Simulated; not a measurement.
# Sr3Be2O8, RPBE: a self-consistent calculation at fixed positions

Program: an electronic-structure code (development build), plane waves with its own PAW datasets. The cell is a known structure type with other elements put in, at an estimated volume, with no exact symmetry. It was generated, and needn't be a real material.

## Input

Lengths are in Å, energies in eV and positions fractional. Keys for the starting density, mixing and convergence are left out.

```yaml
crystal:
  lattice:
    - [2.74818261, 4.72388333, -0.07860216]
    - [-2.69631727, 4.69393984, -0.04024964]
    - [-0.06376486, -3.22243061, 6.6424775]
  atoms:
    - { symbol: Sr, position: [0.016281, 0.986478, 0.017953] }
    - { symbol: Sr, position: [0.209068, 0.233493, 0.604382] }
    - { symbol: Sr, position: [0.800161, 0.806886, 0.38585] }
    - { symbol: Be, position: [0.376447, 0.393428, 0.204473] }
    - { symbol: Be, position: [0.596816, 0.589076, 0.785535] }
    - { symbol: O, position: [0.310849, 0.335819, 0.977831] }
    - { symbol: O, position: [0.691548, 0.663121, 0.012398] }
    - { symbol: O, position: [0.758086, 0.199661, 0.668346] }
    - { symbol: O, position: [0.736702, 0.733095, 0.700761] }
    - { symbol: O, position: [0.243037, 0.74014, 0.693864] }
    - { symbol: O, position: [0.267638, 0.762348, 0.326848] }
    - { symbol: O, position: [0.7872, 0.248249, 0.317081] }
    - { symbol: O, position: [0.244521, 0.3204, 0.339175] }
kpoints:
  mp_grid: { grid: [4, 4, 3], shift: [0.5, 0.5, 0.5] }
magnetization:
  spin_polarized: false
scf:
  occupations: { method: fermi_dirac }
  lower_state_search: "off"
hamiltonian:
  pseudopotentials: { kind: paw }
  xc: rpbe
basis:
  ecutwfc: 420
```

## Result

- Free energy: -15394.3656 eV per cell, -1184.1820 eV per atom (its zero depends on the PAW datasets)
- Energy extrapolated to zero smearing: -15394.0303 eV per cell
- Valence electrons: 82
- k-points at the start of the run: 24
- Spin: not polarised

Electrons near each atom are the smooth valence density's integral over a sphere (radii in Å: Sr 1.40, Be 1.31, O 0.95). The spheres may overlap, only waves up to 11 Å⁻¹ are summed, and the values aren't ionic charges.

| Atom | Electrons |
|---|---|
| Sr 1 | 8.01 |
| Sr 2 | 8.18 |
| Sr 3 | 8.15 |
| Be 4 | 3.99 |
| Be 5 | 4.33 |
| O 6 | 5.57 |
| O 7 | 5.57 |
| O 8 | 5.48 |
| O 9 | 5.48 |
| O 10 | 5.51 |
| O 11 | 5.50 |
| O 12 | 5.48 |
| O 13 | 5.58 |

Long-wave Fourier components of the smooth valence density, as its integral over the cell times exp(-iG·r), in electrons:

| h k l | d, Å | Re | Im |
|---|---|---|---|
| 0 0 1 | 6.601 | -7.02 | -0.25 |
| 1 1 -1 | 4.606 | 0.31 | -0.23 |
| 1 0 0 | 4.580 | 5.92 | -1.07 |
| 0 1 0 | 4.564 | 1.43 | 0.77 |
| 1 0 -1 | 4.313 | 0.25 | 2.48 |
| 0 1 -1 | 4.240 | 0.61 | 2.28 |
| 1 1 0 | 4.211 | -0.06 | 2.61 |
| 1 1 -2 | 3.455 | -3.31 | 1.63 |
| 0 1 1 | 3.404 | -3.58 | 2.29 |
| 1 0 1 | 3.380 | -2.87 | -1.29 |
| 0 0 2 | 3.300 | -2.54 | 1.34 |
| 1 0 -2 | 3.075 | 1.74 | -1.26 |
| 0 1 -2 | 3.027 | 3.89 | -0.50 |
| 1 1 1 | 2.994 | 3.83 | -3.00 |

This state isn't known to be the ground state.
